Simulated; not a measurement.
# Ga4Pr4Ca4, PBE +U: a self-consistent calculation at fixed positions

Program: an electronic-structure code (development build), plane waves with its own PAW datasets. The cell is a known structure type with other elements put in, then strained and with its atoms displaced. It was generated, and needn't be a real material.

## Input

Lengths are in Å, energies in eV and positions fractional. Keys for the starting density, mixing and convergence are left out.

```yaml
crystal:
  lattice:
    - [7.585363, 0.361905, 0.155545]
    - [0.225731, 4.850163, -0.06314]
    - [0.165178, -0.107499, 7.938086]
  atoms:
    - { symbol: Ga, position: [0.209274, 0.202691, 0.092582] }
    - { symbol: Ga, position: [0.350087, 0.75578, 0.582293] }
    - { symbol: Ga, position: [0.688844, 0.23613, 0.413401] }
    - { symbol: Ga, position: [0.824464, 0.713325, 0.899648] }
    - { symbol: Pr, position: [0.306758, 0.25902, 0.399848], spin: 2.0 }
    - { symbol: Pr, position: [0.216036, 0.72335, 0.895885], spin: -2.0 }
    - { symbol: Pr, position: [0.802556, 0.208016, 0.095611], spin: -2.0 }
    - { symbol: Pr, position: [0.693949, 0.767179, 0.542829], spin: -2.0 }
    - { symbol: Ca, position: [0.001597, 0.207839, 0.697192] }
    - { symbol: Ca, position: [0.457377, 0.732941, 0.219519] }
    - { symbol: Ca, position: [0.520787, 0.224896, 0.782532] }
    - { symbol: Ca, position: [0.99099, 0.768868, 0.308576] }
kpoints:
  mp_grid: { grid: [3, 4, 3], shift: [0.0, 0.5, 0.5] }
magnetization:
  spin_polarized: true
scf:
  occupations: { method: fermi_dirac }
hamiltonian:
  pseudopotentials: { kind: paw }
  xc: pbe
  hubbard:
    sites: [{ species: Pr, l: f, u_eff: 6.02 }]
    projectors: all-electron-ortho-atomic
basis:
  ecutwfc: 420
```

## Result

- Free energy: -50134.7090 eV per cell, -4177.8924 eV per atom (its zero depends on the PAW datasets)
- Energy extrapolated to zero smearing: -50134.6222 eV per cell
- Valence electrons: 144
- k-points at the start of the run: 18
- Spin: collinear
- Total spin moment of the cell: about -4.1 μB

Electrons near each atom are the smooth valence density's integral over a sphere (radii in Å: Ga 1.40, Pr 1.40, Ca 1.40). The spheres may overlap, only waves up to 11 Å⁻¹ are summed, and the values aren't ionic charges. The spin moments are the program's own, from other spheres that don't overlap.

| Atom | Electrons | Spin moment, μB |
|---|---|---|
| Ga 1 | 12.27 | 0.01 |
| Ga 2 | 12.43 | -0.01 |
| Ga 3 | 12.49 | -0.01 |
| Ga 4 | 12.12 | 0.00 |
| Pr 5 | 10.69 | 1.99 |
| Pr 6 | 10.60 | -1.98 |
| Pr 7 | 10.58 | -1.96 |
| Pr 8 | 10.81 | -1.94 |
| Ca 9 | 8.51 | 0.00 |
| Ca 10 | 8.63 | 0.01 |
| Ca 11 | 8.55 | -0.01 |
| Ca 12 | 8.60 | -0.01 |

Long-wave Fourier components of the smooth valence density, as its integral over the cell times exp(-iG·r), in electrons:

| h k l | d, Å | Re | Im |
|---|---|---|---|
| 0 0 1 | 7.931 | -5.40 | -2.89 |
| 1 0 0 | 7.555 | -4.59 | -0.57 |
| 1 0 1 | 5.592 | 16.7 | -2.97 |
| 1 0 -1 | 5.356 | 19.4 | -4.61 |
| 0 1 0 | 4.832 | 6.73 | 0.71 |
| 1 1 0 | 4.258 | 3.37 | -0.33 |
| 0 1 -1 | 4.182 | 10.8 | 0.09 |
| 0 1 1 | 4.074 | -12.8 | -4.13 |
| 0 0 2 | 3.965 | 8.10 | 4.83 |
| 1 -1 0 | 3.906 | -0.01 | 0.75 |
| 2 0 0 | 3.777 | -24.0 | 9.69 |
| 1 1 -1 | 3.754 | -7.81 | 1.00 |
| 1 1 1 | 3.749 | -5.58 | -1.22 |
| 1 0 2 | 3.575 | -13.9 | 5.96 |

This state isn't known to be the ground state. An open f shell has many self-consistent states, and a run often ends in a higher one.
